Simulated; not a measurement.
# Ir2Ti6, PBE with spin-orbit coupling: a self-consistent calculation at fixed positions

Program: an electronic-structure code (development build), plane waves with its own PAW datasets. The cell is strained, with displaced atoms. It was generated, and needn't be a real material.

## Input

Lengths are in Å, energies in eV and positions fractional. Keys for the starting density, mixing and convergence are left out.

```yaml
crystal:
  lattice:
    - [5.002097, 0.008536, 0.124795]
    - [0.008536, 5.054192, -0.181094]
    - [0.124795, -0.181094, 5.052896]
  atoms:
    - { symbol: Ir, position: [0.995401, 0.977502, 0.002995], spin: 1, spin_axis: [0.02467, -0.03581, 0.99905] }
    - { symbol: Ir, position: [0.510829, 0.513768, 0.477969], spin: 1, spin_axis: [0.02467, -0.03581, 0.99905] }
    - { symbol: Ti, position: [0.246861, 0.989937, 0.508618], spin: 1, spin_axis: [0.02467, -0.03581, 0.99905] }
    - { symbol: Ti, position: [0.483658, 0.721147, 0.006434], spin: 1, spin_axis: [0.02467, -0.03581, 0.99905] }
    - { symbol: Ti, position: [0.736146, 0.009667, 0.505689], spin: 1, spin_axis: [0.02467, -0.03581, 0.99905] }
    - { symbol: Ti, position: [0.475043, 0.24217, 0.003039], spin: 1, spin_axis: [0.02467, -0.03581, 0.99905] }
    - { symbol: Ti, position: [0.994362, 0.516234, 0.738805], spin: 1, spin_axis: [0.02467, -0.03581, 0.99905] }
    - { symbol: Ti, position: [0.005433, 0.489671, 0.259072], spin: 1, spin_axis: [0.02467, -0.03581, 0.99905] }
kpoints:
  mp_grid: { grid: [4, 4, 4], shift: [0.0, 0.5, 0.0] }
magnetization:
  noncollinear: true
  spin_orbit: true
scf:
  occupations: { method: fermi_dirac, width: 0.0334 }
hamiltonian:
  pseudopotentials: { kind: paw_fr }
  xc: pbe
basis:
  ecutwfc: 420
```

## Result

- Free energy: -38936.8728 eV per cell, -4867.1091 eV per atom (its zero depends on the PAW datasets)
- Energy extrapolated to zero smearing: -38936.8513 eV per cell
- Valence electrons: 106
- k-points at the start of the run: 64
- Spin: spinor wavefunctions, with every site's spin moment under 0.01 μB

Electrons near each atom are the smooth valence density's integral over a sphere (radii in Å: Ir 1.40, Ti 1.40). The spheres may overlap, only waves up to 11 Å⁻¹ are summed, and the values aren't ionic charges.

| Atom | Electrons |
|---|---|
| Ir 1 | 16.01 |
| Ir 2 | 16.09 |
| Ti 3 | 11.11 |
| Ti 4 | 11.13 |
| Ti 5 | 11.09 |
| Ti 6 | 11.09 |
| Ti 7 | 11.12 |
| Ti 8 | 11.14 |

Long-wave Fourier components of the smooth valence density, as the integral over the cell of the density times exp(-iG·r), in electrons:

| h k l | d, Å | Re | Im |
|---|---|---|---|
| 0 1 0 | 5.044 | -1.35 | 3.43 |
| 0 0 1 | 5.038 | -1.12 | -1.91 |
| 1 0 0 | 4.997 | -0.48 | -1.23 |
| 0 1 -1 | 3.700 | 7.52 | -1.81 |
| 1 0 1 | 3.640 | 5.75 | -0.75 |
| 1 1 0 | 3.561 | 7.29 | 0.67 |
| 1 -1 0 | 3.539 | 6.44 | -1.46 |
| 1 0 -1 | 3.463 | 6.18 | -4.37 |
| 0 1 1 | 3.443 | 4.97 | 2.59 |
| 1 -1 1 | 3.021 | 5.75 | -2.81 |
| 1 1 -1 | 2.929 | 2.01 | 4.74 |
| 1 1 1 | 2.888 | 0.23 | 1.69 |
| 1 -1 -1 | 2.786 | 1.58 | 0.40 |
| 0 2 0 | 2.522 | 28.6 | -2.36 |

This state isn't known to be the ground state.
